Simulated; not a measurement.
# I6Tl2Pb2, a composed functional: a self-consistent calculation at fixed positions

Program: an electronic-structure code (development build), plane waves with its own PAW datasets. The cell matches entry 7221381 of the Crystallography Open Database, at 0.971 times its volume per atom.

## Input

Lengths are in Å, energies in eV and positions fractional. Keys for the starting density, mixing and convergence are left out.

```yaml
crystal:
  lattice:
    - [4.580103, 0.0, 0.0]
    - [2.290052, -7.370253, 0.0]
    - [0.0, 0.0, -11.741899]
  atoms:
    - { symbol: I, position: [0.9224, 0.1552, 0.75] }
    - { symbol: I, position: [0.0776, 0.8448, 0.25] }
    - { symbol: Tl, position: [0.2489, 0.5022, 0.75] }
    - { symbol: Tl, position: [0.7511, 0.4978, 0.25] }
    - { symbol: I, position: [0.6436, 0.7128, 0.9435] }
    - { symbol: I, position: [0.3564, 0.2872, 0.4435] }
    - { symbol: I, position: [0.3564, 0.2872, 0.0565] }
    - { symbol: I, position: [0.6436, 0.7128, 0.5565] }
    - { symbol: Pb, position: [0.0, 0.0, 0.0] }
    - { symbol: Pb, position: [0.0, 0.0, 0.5] }
kpoints:
  mp_grid: { grid: [4, 3, 2], shift: [0.5, 0.5, 0.0] }
magnetization:
  spin_polarized: false
scf:
  occupations: { method: fermi_dirac }
  lower_state_search: "off"
hamiltonian:
  pseudopotentials: { kind: paw }
  xc:
    exchange: { pbe: { weight: 1.0, kappa: 0.465, mu: 0.1666 } }
    correlation: { pbe: { weight: 1.0, beta: 0.0697 } }
basis:
  ecutwfc: 420
```

## Result

- Free energy: -91019.5162 eV per cell, -9101.9516 eV per atom (its zero depends on the PAW datasets)
- Energy extrapolated to zero smearing: -91019.5162 eV per cell
- Valence electrons: 156
- k-points at the start of the run: 12
- Spin: not polarised

Electrons near each atom are the smooth valence density's integral over a sphere (radii in Å: I 1.40, Tl 1.40, Pb 1.40). The spheres may overlap, only waves up to 11 Å⁻¹ are summed, and the values aren't ionic charges.

| Atom | Electrons |
|---|---|
| I 1 | 15.08 |
| I 2 | 15.08 |
| Tl 3 | 11.11 |
| Tl 4 | 11.11 |
| I 5 | 15.06 |
| I 6 | 15.06 |
| I 7 | 15.06 |
| I 8 | 15.06 |
| Pb 9 | 11.84 |
| Pb 10 | 11.84 |

Long-wave Fourier components of the smooth valence density, as its integral over the cell times exp(-iG·r), in electrons:

| h k l | d, Å | Re | Im |
|---|---|---|---|
| 0 1 0 | 7.370 | 4.70 | 0.00 |
| 0 1 1 | 6.242 | 4.20 | 0.00 |
| 0 1 -1 | 6.242 | -4.20 | 0.00 |
| 0 0 2 | 5.871 | 16.5 | 0.00 |
| 0 1 2 | 4.592 | 15.2 | 0.00 |
| 0 1 -2 | 4.592 | 15.2 | 0.00 |
| 1 0 0 | 4.374 | 10.6 | 0.00 |
| 1 1 0 | 4.374 | 10.6 | 0.00 |
| 1 0 1 | 4.099 | -7.66 | 0.00 |
| 1 0 -1 | 4.099 | 7.66 | 0.00 |
| 1 1 1 | 4.099 | 7.66 | 0.00 |
| 1 1 -1 | 4.099 | -7.66 | 0.00 |
| 0 2 0 | 3.685 | -16.6 | 0.00 |
| 0 2 1 | 3.516 | 28.8 | 0.00 |

This state isn't known to be the ground state.
